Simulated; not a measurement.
# CoS4Mo2, r2SCAN: a self-consistent calculation at fixed positions

Program: an electronic-structure code (development build), plane waves with its own PAW datasets. The cell is strained, with displaced atoms. It was generated, and needn't be a real material.

## Input

Lengths are in Å, energies in eV and positions fractional. Keys for the starting density, mixing and convergence are left out.

```yaml
crystal:
  lattice:
    - [-0.003327, 3.323888, -0.023959]
    - [3.73403, -1.703437, 5.243395]
    - [2.879025, 0.034847, -5.23079]
  atoms:
    - { symbol: Co, position: [0.988129, 0.986147, 0.003645] }
    - { symbol: S, position: [0.368677, 0.72727, 0.996414] }
    - { symbol: S, position: [0.639493, 0.272886, 0.945074] }
    - { symbol: S, position: [0.173977, 0.235077, 0.446981] }
    - { symbol: S, position: [0.88194, 0.742748, 0.564274] }
    - { symbol: Mo, position: [0.203661, 0.486779, 0.252276] }
    - { symbol: Mo, position: [0.802487, 0.492071, 0.666359] }
kpoints:
  mp_grid: { grid: [6, 3, 4], shift: [0.5, 0.5, 0.0] }
magnetization:
  spin_polarized: false
scf:
  occupations: { method: fermi_dirac }
  lower_state_search: "off"
hamiltonian:
  pseudopotentials: { kind: paw }
  xc: r2scan
basis:
  ecutwfc: 500
```

## Result

- Free energy: -18692.1078 eV per cell, -2670.3011 eV per atom (its zero depends on the PAW datasets)
- Energy extrapolated to zero smearing: -18692.0281 eV per cell
- Valence electrons: 69
- k-points at the start of the run: 36
- Spin: not polarised

Electrons near each atom are the smooth valence density's integral over a sphere (radii in Å: Co 1.39, S 1.32, Mo 1.40). The spheres may overlap, only waves up to 11 Å⁻¹ are summed, and the values aren't ionic charges.

| Atom | Electrons |
|---|---|
| Co 1 | 16.64 |
| S 2 | 5.56 |
| S 3 | 5.53 |
| S 4 | 5.70 |
| S 5 | 6.07 |
| Mo 6 | 12.83 |
| Mo 7 | 13.46 |

Long-wave Fourier components of the smooth valence density, as its integral over the cell times exp(-iG·r), in electrons:

| h k l | d, Å | Re | Im |
|---|---|---|---|
| 0 1 0 | 5.792 | -8.95 | -0.19 |
| 0 0 1 | 5.382 | 9.70 | 0.05 |
| 0 1 -1 | 5.231 | 21.7 | 1.29 |
| 0 1 1 | 3.295 | 15.0 | 2.11 |
| 1 -1 0 | 3.202 | 8.94 | -0.84 |
| 0 2 -1 | 3.191 | 7.97 | 5.04 |
| 1 0 0 | 3.187 | 17.7 | 0.42 |
| 0 1 -2 | 2.983 | 18.6 | -3.61 |
| 1 -1 1 | 2.918 | 22.1 | 2.47 |
| 0 2 0 | 2.896 | 17.4 | 3.50 |
| 1 0 -1 | 2.889 | 20.3 | -1.45 |
| 0 0 2 | 2.691 | 8.62 | -5.11 |
| 1 0 1 | 2.616 | -7.53 | -2.31 |
| 0 2 -2 | 2.615 | -4.71 | 7.23 |

This state isn't known to be the ground state.
